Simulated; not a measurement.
# BaPdSb3, PBE: a self-consistent calculation at fixed positions

Program: an electronic-structure code (development build), plane waves with its own PAW datasets. The cell is a known structure type with other elements put in, at an estimated volume. It was generated, and needn't be a real material.

## Input

Lengths are in Å, energies in eV and positions fractional. Keys for the starting density, mixing and convergence are left out.

```yaml
crystal:
  lattice:
    - [0.0, 4.948901, 0.0]
    - [4.948901, 0.0, 0.0]
    - [2.474451, 2.474451, -5.80127]
  atoms:
    - { symbol: Ba, position: [0.0, 0.0, 0.0] }
    - { symbol: Pd, position: [0.642, 0.642, 0.716] }
    - { symbol: Sb, position: [0.745, 0.245, 0.51] }
    - { symbol: Sb, position: [0.245, 0.745, 0.51] }
    - { symbol: Sb, position: [0.409, 0.409, 0.182] }
kpoints:
  mp_grid: { grid: [4, 4, 3], shift: [0.5, 0.5, 0.5] }
magnetization:
  spin_polarized: false
scf:
  occupations: { method: fermi_dirac }
  lower_state_search: "off"
hamiltonian:
  pseudopotentials: { kind: paw }
  xc: pbe
basis:
  ecutwfc: 420
```

## Result

- Free energy: -32378.5838 eV per cell, -6475.7168 eV per atom (its zero depends on the PAW datasets)
- Energy extrapolated to zero smearing: -32378.5320 eV per cell
- Valence electrons: 73
- k-points at the start of the run: 16
- Spin: not polarised

Electrons near each atom are the smooth valence density's integral over a sphere (radii in Å: Ba 1.40, Pd 1.40, Sb 1.40). The spheres may overlap, only waves up to 11 Å⁻¹ are summed, and the values aren't ionic charges.

| Atom | Electrons |
|---|---|
| Ba 1 | 7.35 |
| Pd 2 | 17.33 |
| Sb 3 | 13.05 |
| Sb 4 | 13.05 |
| Sb 5 | 13.12 |

Long-wave Fourier components of the smooth valence density, as its integral over the cell times exp(-iG·r), in electrons:

| h k l | d, Å | Re | Im |
|---|---|---|---|
| 0 0 1 | 5.801 | -16.3 | 5.58 |
| 0 1 0 | 4.552 | -13.1 | 5.23 |
| 0 1 1 | 4.552 | -13.1 | -5.23 |
| 1 0 0 | 4.552 | -13.1 | 5.23 |
| 1 0 1 | 4.552 | -13.1 | -5.23 |
| 1 1 1 | 3.499 | 7.39 | 0.00 |
| 1 -1 0 | 3.499 | 7.39 | 0.00 |
| 0 1 2 | 3.047 | 15.3 | 3.60 |
| 0 1 -1 | 3.047 | 15.3 | -3.61 |
| 1 0 2 | 3.047 | 15.3 | 3.60 |
| 1 0 -1 | 3.047 | 15.3 | -3.61 |
| 1 1 0 | 2.997 | 22.2 | -2.24 |
| 1 1 2 | 2.997 | 22.2 | 2.24 |
| 1 -1 1 | 2.997 | 22.2 | 2.23 |

This state isn't known to be the ground state.
